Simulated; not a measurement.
# Er2Ni4Si4, PBE: a self-consistent calculation at fixed positions

Program: an electronic-structure code (development build), plane waves with its own PAW datasets. The cell matches entry 2211527 of the Crystallography Open Database, at 1.025 times its volume per atom.

## Input

Lengths are in Å, energies in eV and positions fractional. Keys for the starting density, mixing and convergence are left out.

```yaml
crystal:
  lattice:
    - [0.0, 0.0, 9.62230454]
    - [-3.97586807, 3.97586807, 0.0]
    - [1.98793404, 1.98793404, -4.81115227]
  atoms:
    - { symbol: Er, position: [0.0, 0.0, 0.0] }
    - { symbol: Er, position: [0.5, 0.5, 0.0] }
    - { symbol: Ni, position: [0.0, 0.75, 0.5] }
    - { symbol: Ni, position: [0.5, 0.25, 0.5] }
    - { symbol: Ni, position: [0.0, 0.25, 0.5] }
    - { symbol: Ni, position: [0.5, 0.75, 0.5] }
    - { symbol: Si, position: [0.3745, 0.0, 0.0] }
    - { symbol: Si, position: [0.8745, 0.5, 0.0] }
    - { symbol: Si, position: [0.1255, 0.5, 0.0] }
    - { symbol: Si, position: [0.6255, 0.0, 0.0] }
kpoints:
  mp_grid: { grid: [4, 3, 6], shift: [0.5, 0.5, 0.5] }
magnetization:
  spin_polarized: true
scf:
  occupations: { method: fermi_dirac }
hamiltonian:
  pseudopotentials: { kind: paw }
  xc: pbe
basis:
  ecutwfc: 420
```

## Result

- Free energy: -50084.6264 eV per cell, -5008.4626 eV per atom (its zero depends on the PAW datasets)
- Energy extrapolated to zero smearing: -50084.4146 eV per cell
- Valence electrons: 132
- k-points at the start of the run: 36 (the crystal's symmetry wasn't imposed)
- Spin: collinear
- Total spin moment of the cell: about 5.4 μB

Electrons near each atom are the smooth valence density's integral over a sphere (radii in Å: Er 1.40, Ni 1.38, Si 1.40). The spheres may overlap, only waves up to 11 Å⁻¹ are summed, and the values aren't ionic charges. The spin moments are the program's own, from other spheres that don't overlap.

| Atom | Electrons | Spin moment, μB |
|---|---|---|
| Er 1 | 19.96 | 2.64 |
| Er 2 | 19.96 | 2.64 |
| Ni 3 | 17.93 | 0.03 |
| Ni 4 | 17.93 | 0.03 |
| Ni 5 | 17.93 | 0.03 |
| Ni 6 | 17.93 | 0.03 |
| Si 7 | 3.72 | 0.00 |
| Si 8 | 3.72 | 0.00 |
| Si 9 | 3.72 | 0.00 |
| Si 10 | 3.72 | 0.00 |

Long-wave Fourier components of the smooth valence density, as its integral over the cell times exp(-iG·r), in electrons:

| h k l | d, Å | Re | Im |
|---|---|---|---|
| 2 0 -1 | 4.811 | -27.7 | 0.00 |
| 1 1 0 | 3.675 | 27.6 | 0.00 |
| 1 1 -1 | 3.675 | 27.6 | 0.00 |
| 1 -1 0 | 3.675 | 27.6 | 0.00 |
| 1 -1 -1 | 3.675 | 27.6 | 0.00 |
| 0 0 1 | 2.811 | -21.6 | 0.00 |
| 0 2 0 | 2.811 | -21.6 | 0.00 |
| 3 1 -2 | 2.496 | 26.7 | 0.00 |
| 3 1 -1 | 2.496 | 26.7 | 0.00 |
| 3 -1 -2 | 2.496 | 26.8 | 0.00 |
| 3 -1 -1 | 2.496 | 26.8 | 0.00 |
| 2 0 0 | 2.427 | 72.9 | 0.00 |
| 2 0 -2 | 2.427 | 72.8 | 0.00 |
| 2 2 -1 | 2.427 | 72.9 | 0.00 |

This state isn't known to be the ground state. An open f shell has many self-consistent states, and a run often ends in a higher one.
